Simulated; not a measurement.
# SRb2Ga6, a composed functional: a self-consistent calculation at fixed positions

Program: an electronic-structure code (development build), plane waves with its own PAW datasets. The cell is a known structure type with other elements put in, at an estimated volume. It was generated, and needn't be a real material.

## Input

Lengths are in Å, energies in eV and positions fractional. Keys for the starting density, mixing and convergence are left out.

```yaml
crystal:
  lattice:
    - [0.0, 4.572961, 4.572961]
    - [4.572961, 0.0, 4.572961]
    - [4.572961, 4.572961, 0.0]
  atoms:
    - { symbol: S, position: [0.0, 0.0, 0.0] }
    - { symbol: Rb, position: [0.25, 0.25, 0.25] }
    - { symbol: Rb, position: [0.75, 0.75, 0.75] }
    - { symbol: Ga, position: [0.76, 0.24, 0.24] }
    - { symbol: Ga, position: [0.24, 0.76, 0.24] }
    - { symbol: Ga, position: [0.24, 0.76, 0.76] }
    - { symbol: Ga, position: [0.76, 0.24, 0.76] }
    - { symbol: Ga, position: [0.24, 0.24, 0.76] }
    - { symbol: Ga, position: [0.76, 0.76, 0.24] }
kpoints:
  mp_grid: { grid: [4, 4, 4], shift: [0.0, 0.0, 0.0] }
magnetization:
  spin_polarized: false
scf:
  occupations: { method: methfessel_paxton, width: 0.0221 }
  lower_state_search: "off"
hamiltonian:
  pseudopotentials: { kind: paw }
  xc:
    exchange: { pbe: { weight: 1.0, kappa: 0.886, mu: 0.1243 } }
    correlation: lda
basis:
  ecutwfc: 420
```

## Result

- Free energy: -30035.9819 eV per cell, -3337.3313 eV per atom (its zero depends on the PAW datasets)
- Energy extrapolated to zero smearing: -30035.9818 eV per cell
- Valence electrons: 102
- k-points at the start of the run: 8
- Spin: not polarised

Electrons near each atom are the smooth valence density's integral over a sphere (radii in Å: S 1.32, Rb 1.40, Ga 1.40). The spheres may overlap, only waves up to 11 Å⁻¹ are summed, and the values aren't ionic charges.

| Atom | Electrons |
|---|---|
| S 1 | 6.15 |
| Rb 2 | 7.66 |
| Rb 3 | 7.66 |
| Ga 4 | 12.09 |
| Ga 5 | 12.09 |
| Ga 6 | 12.09 |
| Ga 7 | 12.09 |
| Ga 8 | 12.09 |
| Ga 9 | 12.09 |

Long-wave Fourier components of the smooth valence density, as its integral over the cell times exp(-iG·r), in electrons:

| h k l | d, Å | Re | Im |
|---|---|---|---|
| 0 0 1 | 5.280 | 8.81 | 0.00 |
| 0 1 0 | 5.280 | 8.81 | 0.00 |
| 1 0 0 | 5.280 | 8.81 | 0.00 |
| 1 1 1 | 5.280 | 8.81 | 0.00 |
| 0 1 1 | 4.573 | 13.7 | 0.00 |
| 1 0 1 | 4.573 | 13.7 | 0.00 |
| 1 1 0 | 4.573 | 13.7 | 0.00 |
| 0 1 -1 | 3.234 | -6.57 | 0.00 |
| 1 0 -1 | 3.234 | -6.57 | 0.00 |
| 1 1 2 | 3.234 | -6.57 | 0.00 |
| 1 -1 0 | 3.234 | -6.57 | 0.00 |
| 1 2 1 | 3.234 | -6.57 | 0.00 |
| 2 1 1 | 3.234 | -6.57 | 0.00 |
| 0 1 2 | 2.758 | 1.20 | 0.00 |

This state isn't known to be the ground state.
